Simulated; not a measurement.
# K2La2Ti2Br8, a composed functional: a self-consistent calculation at fixed positions

Program: an electronic-structure code (development build), plane waves with its own PAW datasets. The cell is a known structure type with other elements put in, at an estimated volume. It was generated, and needn't be a real material.

## Input

Lengths are in Å, energies in eV and positions fractional. Keys for the starting density, mixing and convergence are left out.

```yaml
crystal:
  lattice:
    - [4.718453, 0.0, 0.0]
    - [0.0, 4.718453, 0.0]
    - [0.0, 0.0, 16.544155]
  atoms:
    - { symbol: K, position: [0.25, 0.25, 0.595] }
    - { symbol: K, position: [0.75, 0.75, 0.405] }
    - { symbol: La, position: [0.25, 0.25, 0.89446] }
    - { symbol: La, position: [0.75, 0.75, 0.10554] }
    - { symbol: Ti, position: [0.75, 0.75, 0.74203] }
    - { symbol: Ti, position: [0.25, 0.25, 0.25797] }
    - { symbol: Br, position: [0.75, 0.25, 0.7723] }
    - { symbol: Br, position: [0.25, 0.75, 0.7723] }
    - { symbol: Br, position: [0.25, 0.75, 0.2277] }
    - { symbol: Br, position: [0.75, 0.25, 0.2277] }
    - { symbol: Br, position: [0.25, 0.25, 0.3897] }
    - { symbol: Br, position: [0.75, 0.75, 0.6103] }
    - { symbol: Br, position: [0.25, 0.25, 0.0681] }
    - { symbol: Br, position: [0.75, 0.75, 0.9319] }
kpoints:
  mp_grid: { grid: [4, 4, 1], shift: [0.0, 0.0, 0.0] }
magnetization:
  spin_polarized: false
scf:
  occupations: { method: fermi_dirac, width: 0.0484 }
  lower_state_search: "off"
hamiltonian:
  pseudopotentials: { kind: paw }
  xc: { exchange: pbe, correlation: lyp }
basis:
  ecutwfc: 420
```

## Result

- Free energy: -42843.1046 eV per cell, -3060.2218 eV per atom (its zero depends on the PAW datasets)
- Energy extrapolated to zero smearing: -42843.0120 eV per cell
- Valence electrons: 120
- k-points at the start of the run: 6
- Spin: not polarised

Electrons near each atom are the smooth valence density's integral over a sphere (radii in Å: K 1.40, La 1.40, Ti 1.40, Br 1.40). The spheres may overlap, only waves up to 11 Å⁻¹ are summed, and the values aren't ionic charges.

| Atom | Electrons |
|---|---|
| K 1 | 7.83 |
| K 2 | 7.83 |
| La 3 | 8.27 |
| La 4 | 8.27 |
| Ti 5 | 11.66 |
| Ti 6 | 11.66 |
| Br 7 | 6.40 |
| Br 8 | 6.40 |
| Br 9 | 6.40 |
| Br 10 | 6.40 |
| Br 11 | 6.34 |
| Br 12 | 6.34 |
| Br 13 | 6.18 |
| Br 14 | 6.18 |

Long-wave Fourier components of the smooth valence density, as its integral over the cell times exp(-iG·r), in electrons:

| h k l | d, Å | Re | Im |
|---|---|---|---|
| 0 0 1 | 16.544 | 6.69 | 0.00 |
| 0 0 2 | 8.272 | -25.1 | 0.00 |
| 0 0 3 | 5.515 | -0.57 | 0.00 |
| 0 1 1 | 4.537 | -13.3 | 0.00 |
| 0 1 -1 | 4.537 | 13.3 | 0.00 |
| 1 0 1 | 4.537 | -13.3 | 0.00 |
| 1 0 -1 | 4.537 | 13.3 | 0.00 |
| 0 0 4 | 4.136 | 3.15 | 0.00 |
| 0 1 2 | 4.099 | 4.09 | 0.00 |
| 0 1 -2 | 4.099 | -4.09 | 0.00 |
| 1 0 2 | 4.099 | 4.09 | 0.00 |
| 1 0 -2 | 4.099 | -4.09 | 0.00 |
| 0 1 3 | 3.585 | 23.5 | 0.00 |
| 0 1 -3 | 3.585 | -23.5 | 0.00 |

This state isn't known to be the ground state.
